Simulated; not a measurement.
# SrGa4, r2SCAN: a self-consistent calculation at fixed positions

Program: an electronic-structure code (development build), plane waves with its own PAW datasets. The cell is strained, with displaced atoms. It was generated, and needn't be a real material.

## Input

Lengths are in Å, energies in eV and positions fractional. Keys for the starting density, mixing and convergence are left out.

```yaml
crystal:
  lattice:
    - [-0.062209, 4.417818, -0.072355]
    - [4.560181, -0.062209, 0.039613]
    - [2.201031, 2.265396, -5.358746]
  atoms:
    - { symbol: Sr, position: [0.970145, 0.942051, 0.017398] }
    - { symbol: Ga, position: [0.343665, 0.374865, 0.251921] }
    - { symbol: Ga, position: [0.630313, 0.657457, 0.762762] }
    - { symbol: Ga, position: [0.752111, 0.260563, 0.476896] }
    - { symbol: Ga, position: [0.280011, 0.757017, 0.482698] }
kpoints:
  mp_grid: { grid: [5, 4, 4], shift: [0.0, 0.0, 0.0] }
magnetization:
  spin_polarized: false
scf:
  occupations: { method: fermi_dirac }
  lower_state_search: "off"
hamiltonian:
  pseudopotentials: { kind: paw }
  xc: r2scan
basis:
  ecutwfc: 500
```

## Result

- Free energy: -18718.2589 eV per cell, -3743.6518 eV per atom (its zero depends on the PAW datasets)
- Energy extrapolated to zero smearing: -18718.2385 eV per cell
- Valence electrons: 62
- k-points at the start of the run: 42
- Spin: not polarised

Electrons near each atom are the smooth valence density's integral over a sphere (radii in Å: Sr 1.40, Ga 1.40). The spheres may overlap, only waves up to 11 Å⁻¹ are summed, and the values aren't ionic charges.

| Atom | Electrons |
|---|---|
| Sr 1 | 8.05 |
| Ga 2 | 12.24 |
| Ga 3 | 12.08 |
| Ga 4 | 12.09 |
| Ga 5 | 12.08 |

Long-wave Fourier components of the smooth valence density, as the integral over the cell of the density times exp(-iG·r), in electrons:

| h k l | d, Å | Re | Im |
|---|---|---|---|
| 0 0 1 | 5.340 | -14.4 | -3.73 |
| 0 1 0 | 4.218 | -7.66 | 3.69 |
| 0 1 1 | 4.167 | -10.8 | 4.08 |
| 1 0 1 | 4.127 | -8.54 | -0.04 |
| 1 0 0 | 4.034 | -8.77 | 0.27 |
| 1 -1 0 | 3.215 | 4.63 | 3.44 |
| 1 1 1 | 3.129 | 3.72 | 1.41 |
| 0 1 -1 | 2.829 | 17.6 | 1.12 |
| 1 0 2 | 2.816 | 12.1 | -0.56 |
| 1 -1 1 | 2.799 | 22.2 | 0.34 |
| 0 1 2 | 2.783 | 14.4 | -1.26 |
| 1 0 -1 | 2.728 | 18.1 | 2.58 |
| 1 1 2 | 2.713 | 25.6 | 2.41 |
| 1 -1 -1 | 2.712 | 21.2 | -3.12 |

This state isn't known to be the ground state.
